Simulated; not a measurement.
# Mn2S2, a composed functional: a self-consistent calculation at fixed positions

Program: an electronic-structure code (development build), plane waves with its own PAW datasets. The cell is a known structure type with other elements put in, at an estimated volume. It was generated, and needn't be a real material.

## Input

Lengths are in Å, energies in eV and positions fractional. Keys for the starting density, mixing and convergence are left out.

```yaml
crystal:
  lattice:
    - [1.877001, 3.251057, 0.0]
    - [-1.877001, 3.251057, 0.0]
    - [0.0, 0.0, 5.128086]
  atoms:
    - { symbol: Mn, position: [0.0, 0.0, 0.0] }
    - { symbol: Mn, position: [0.0, 0.0, 0.5] }
    - { symbol: S, position: [0.33333, 0.33334, 0.25] }
    - { symbol: S, position: [0.66666, 0.66667, 0.75] }
kpoints:
  mp_grid: { grid: [4, 4, 2], shift: [0, 0, 0] }
magnetization:
  spin_polarized: false
scf:
  occupations: { method: fermi_dirac }
hamiltonian:
  pseudopotentials: { kind: paw }
  xc:
    exchange: hjs_pbesol
    correlation: pbesol
    exx: { coeff: 0.215, omega: 0.239 }
basis:
  ecutwfc: 420
```

## Result

The hybrid ran on the mesh above. Its free energy and density were then corrected to a 6×6×4 mesh, by adding the change that a PBEsol run showed between the two meshes.

- Free energy: -9528.2096 eV per cell, -2382.0524 eV per atom (its zero depends on the PAW datasets)
- Valence electrons: 42
- k-points at the start of the run: 8
- Spin: not polarised

Electrons near each atom are the smooth valence density's integral over a sphere (radii in Å: Mn 1.40, S 1.32). The spheres may overlap, only waves up to 11 Å⁻¹ are summed, and the values aren't ionic charges.

| Atom | Electrons |
|---|---|
| Mn 1 | 14.46 |
| Mn 2 | 14.46 |
| S 3 | 5.36 |
| S 4 | 5.36 |

Long-wave Fourier components of the smooth valence density, as its integral over the cell times exp(-iG·r), in electrons:

| h k l | d, Å | Re | Im |
|---|---|---|---|
| 0 1 0 | 3.251 | 18.8 | 0.00 |
| 1 0 0 | 3.251 | 18.8 | 0.00 |
| 1 1 0 | 3.251 | 18.8 | 0.00 |
| 0 1 1 | 2.746 | -3.72 | 0.00 |
| 0 1 -1 | 2.746 | 3.72 | 0.00 |
| 1 0 1 | 2.746 | -3.72 | 0.00 |
| 1 0 -1 | 2.746 | 3.72 | 0.00 |
| 1 1 1 | 2.746 | 3.72 | 0.00 |
| 1 1 -1 | 2.746 | -3.72 | 0.00 |
| 0 0 2 | 2.564 | 14.9 | 0.00 |
| 0 1 2 | 2.013 | 15.9 | 0.00 |
| 0 1 -2 | 2.013 | 15.9 | 0.00 |
| 1 0 2 | 2.013 | 15.9 | 0.00 |
| 1 0 -2 | 2.013 | 15.9 | 0.00 |

This state isn't known to be the ground state.
